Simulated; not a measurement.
# Li2CaF8Hf, PBE: a self-consistent calculation at fixed positions

Program: an electronic-structure code (development build), plane waves with its own PAW datasets. The cell is strained, with displaced atoms. It was generated, and needn't be a real material.

## Input

Lengths are in Å, energies in eV and positions fractional. Keys for the starting density, mixing and convergence are left out.

```yaml
crystal:
  lattice:
    - [-0.002149, 4.955788, 0.03676]
    - [5.101989, -0.002149, -0.007527]
    - [2.557677, 2.438936, -5.089396]
  atoms:
    - { symbol: Li, position: [0.504672, 0.486855, 0.992747] }
    - { symbol: Ca, position: [0.005876, 0.999255, 0.014942] }
    - { symbol: F, position: [0.55997, 0.702155, 0.19926] }
    - { symbol: F, position: [0.288679, 0.700668, 0.816203] }
    - { symbol: F, position: [0.270434, 0.117513, 0.180918] }
    - { symbol: F, position: [0.883822, 0.454026, 0.810022] }
    - { symbol: F, position: [0.00493, 0.584532, 0.364814] }
    - { symbol: F, position: [0.390549, 0.393842, 0.637212] }
    - { symbol: F, position: [0.624366, 0.031554, 0.32896] }
    - { symbol: F, position: [0.951821, 0.006317, 0.646076] }
    - { symbol: Hf, position: [0.279697, 0.764447, 0.501129] }
    - { symbol: Li, position: [0.751562, 0.256173, 0.516766] }
kpoints:
  mp_grid: { grid: [4, 4, 4], shift: [0.0, 0.5, 0.5] }
magnetization:
  spin_polarized: false
scf:
  occupations: { method: fermi_dirac }
  lower_state_search: "off"
hamiltonian:
  pseudopotentials: { kind: paw }
  xc: pbe
basis:
  ecutwfc: 420
```

## Result

- Free energy: -24432.2901 eV per cell, -2036.0242 eV per atom (its zero depends on the PAW datasets)
- Energy extrapolated to zero smearing: -24432.2901 eV per cell
- Valence electrons: 98
- k-points at the start of the run: 32
- Spin: not polarised

Electrons near each atom are the smooth valence density's integral over a sphere (radii in Å: Li 1.40, Ca 1.40, F 0.96, Hf 1.40). The spheres may overlap, only waves up to 11 Å⁻¹ are summed, and the values aren't ionic charges.

| Atom | Electrons |
|---|---|
| Li 1 | 3.89 |
| Ca 2 | 8.66 |
| F 3 | 6.81 |
| F 4 | 6.87 |
| F 5 | 6.81 |
| F 6 | 6.78 |
| F 7 | 6.77 |
| F 8 | 6.85 |
| F 9 | 6.91 |
| F 10 | 6.77 |
| Hf 11 | 25.24 |
| Li 12 | 4.30 |

Long-wave Fourier components of the smooth valence density, as its integral over the cell times exp(-iG·r), in electrons:

| h k l | d, Å | Re | Im |
|---|---|---|---|
| 0 0 1 | 5.104 | -19.9 | -0.80 |
| 0 1 1 | 4.569 | 4.38 | -26.7 |
| 0 1 0 | 4.558 | 3.72 | 22.4 |
| 1 0 0 | 4.484 | 0.81 | -22.3 |
| 1 0 1 | 4.432 | 8.52 | 23.6 |
| 1 -1 0 | 3.556 | -14.5 | 4.15 |
| 1 1 1 | 3.553 | -15.8 | 10.0 |
| 1 -1 -1 | 2.935 | 24.9 | -3.34 |
| 1 1 0 | 2.928 | 22.4 | -4.00 |
| 1 1 2 | 2.904 | 24.3 | -8.42 |
| 1 -1 1 | 2.900 | 22.0 | -3.02 |
| 0 1 2 | 2.835 | -2.36 | 2.13 |
| 0 1 -1 | 2.827 | -1.47 | -3.32 |
| 1 0 -1 | 2.825 | 0.75 | 4.07 |

This state isn't known to be the ground state.
